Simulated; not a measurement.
# EuRh2Co9, PBE: a self-consistent calculation at fixed positions

Program: an electronic-structure code (development build), plane waves with its own PAW datasets. The cell is a known structure type with other elements put in, then strained and with its atoms displaced. It was generated, and needn't be a real material.

## Input

Lengths are in Å, energies in eV and positions fractional. Keys for the starting density, mixing and convergence are left out.

```yaml
crystal:
  lattice:
    - [7.529412, -0.033537, 0.027312]
    - [-3.79375, 6.717616, -0.04553]
    - [0.013536, -0.018241, 3.736535]
  atoms:
    - { symbol: Eu, position: [0.009725, 0.002945, 0.982462] }
    - { symbol: Rh, position: [0.339924, 0.683568, 0.953485] }
    - { symbol: Rh, position: [0.659212, 0.324137, 0.927623] }
    - { symbol: Co, position: [0.50154, 0.990062, 0.969931] }
    - { symbol: Co, position: [0.494679, 0.476214, 0.025239] }
    - { symbol: Co, position: [0.988064, 0.495833, 0.057901] }
    - { symbol: Co, position: [0.267615, 0.452877, 0.529484] }
    - { symbol: Co, position: [0.779219, 0.229482, 0.530373] }
    - { symbol: Co, position: [0.567937, 0.756439, 0.503485] }
    - { symbol: Co, position: [0.796652, 0.586455, 0.495953] }
    - { symbol: Co, position: [0.232388, 0.778104, 0.504161] }
    - { symbol: Co, position: [0.446554, 0.224355, 0.494477] }
kpoints:
  mp_grid: { grid: [3, 3, 5], shift: [0.0, 0.5, 0.0] }
magnetization:
  spin_polarized: false
scf:
  occupations: { method: fermi_dirac }
  lower_state_search: "off"
hamiltonian:
  pseudopotentials: { kind: paw }
  xc: pbe
basis:
  ecutwfc: 420
```

## Result

- Free energy: -67690.0031 eV per cell, -5640.8336 eV per atom (its zero depends on the PAW datasets)
- Energy extrapolated to zero smearing: -67689.1231 eV per cell
- Valence electrons: 204
- k-points at the start of the run: 23
- Spin: not polarised

Electrons near each atom are the smooth valence density's integral over a sphere (radii in Å: Eu 1.40, Rh 1.40, Co 1.39). The spheres may overlap, only waves up to 11 Å⁻¹ are summed, and the values aren't ionic charges.

| Atom | Electrons |
|---|---|
| Eu 1 | 14.56 |
| Rh 2 | 17.24 |
| Rh 3 | 17.43 |
| Co 4 | 17.23 |
| Co 5 | 17.14 |
| Co 6 | 16.86 |
| Co 7 | 16.81 |
| Co 8 | 17.05 |
| Co 9 | 16.78 |
| Co 10 | 16.53 |
| Co 11 | 16.86 |
| Co 12 | 16.93 |

Long-wave Fourier components of the smooth valence density, as its integral over the cell times exp(-iG·r), in electrons:

| h k l | d, Å | Re | Im |
|---|---|---|---|
| 0 1 0 | 6.700 | -34.9 | 1.93 |
| 1 -1 0 | 6.589 | -28.9 | -3.88 |
| 1 0 0 | 6.540 | -39.6 | 0.46 |
| 1 -2 0 | 3.857 | 19.1 | 1.30 |
| 1 1 0 | 3.827 | 24.2 | 1.45 |
| 2 -1 0 | 3.764 | 19.5 | -6.49 |
| 0 0 1 | 3.736 | -8.06 | 10.8 |
| 0 2 0 | 3.350 | 0.98 | 0.31 |
| 2 -2 0 | 3.294 | 18.7 | 2.32 |
| 0 1 -1 | 3.277 | 2.85 | -9.20 |
| 2 0 0 | 3.270 | 9.93 | 11.6 |
| 1 -1 1 | 3.266 | -6.93 | -4.82 |
| 0 1 1 | 3.250 | 9.18 | 0.94 |
| 1 0 1 | 3.246 | 2.69 | -9.15 |

This state isn't known to be the ground state.
